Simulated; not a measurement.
# AuLu, r2SCAN: a self-consistent calculation at fixed positions

Program: an electronic-structure code (development build), plane waves with its own PAW datasets. The cell is strained, with displaced atoms. It was generated, and needn't be a real material.

## Input

Lengths are in Å, energies in eV and positions fractional. Keys for the starting density, mixing and convergence are left out.

```yaml
crystal:
  lattice:
    - [3.525707, 0.046011, -0.02359]
    - [0.046011, 3.531137, 0.061105]
    - [-0.02359, 0.061105, 3.626915]
  atoms:
    - { symbol: Au, position: [0.986608, 0.964299, 0.01947] }
    - { symbol: Lu, position: [0.542134, 0.366529, 0.463061] }
kpoints:
  mp_grid: { grid: [5, 5, 5], shift: [0.5, 0.0, 0.5] }
magnetization:
  spin_polarized: false
scf:
  occupations: { method: gaussian, width: 0.112 }
  lower_state_search: "off"
hamiltonian:
  pseudopotentials: { kind: paw }
  xc: r2scan
basis:
  ecutwfc: 500
```

## Result

- Free energy: -27908.7693 eV per cell, -13954.3846 eV per atom (its zero depends on the PAW datasets)
- Energy extrapolated to zero smearing: -27908.7647 eV per cell
- Valence electrons: 44
- k-points at the start of the run: 63
- Spin: not polarised

Electrons near each atom are the smooth valence density's integral over a sphere (radii in Å: Au 1.40, Lu 1.40). The spheres may overlap, only waves up to 11 Å⁻¹ are summed, and the values aren't ionic charges.

| Atom | Electrons |
|---|---|
| Au 1 | 17.98 |
| Lu 2 | 22.86 |

Long-wave Fourier components of the smooth valence density, as its integral over the cell times exp(-iG·r), in electrons:

| h k l | d, Å | Re | Im |
|---|---|---|---|
| 0 0 1 | 3.625 | -4.92 | -6.04 |
| 0 1 0 | 3.529 | 0.56 | -11.0 |
| 1 0 0 | 3.525 | -4.72 | 6.04 |
| 0 1 1 | 2.573 | 17.4 | 14.6 |
| 1 0 -1 | 2.545 | 23.2 | -5.30 |
| 1 1 0 | 2.527 | 22.2 | 11.3 |
| 1 0 1 | 2.510 | 25.0 | -0.86 |
| 0 1 -1 | 2.486 | 21.5 | 11.9 |
| 1 -1 0 | 2.461 | 16.2 | -14.7 |
| 1 1 1 | 2.088 | -1.81 | -8.13 |
| 1 -1 -1 | 2.069 | 4.27 | 12.6 |
| 1 1 -1 | 2.059 | -5.63 | -1.32 |
| 1 -1 1 | 2.005 | -1.42 | 7.88 |
| 0 0 2 | 1.812 | 15.7 | 3.59 |

This state isn't known to be the ground state.
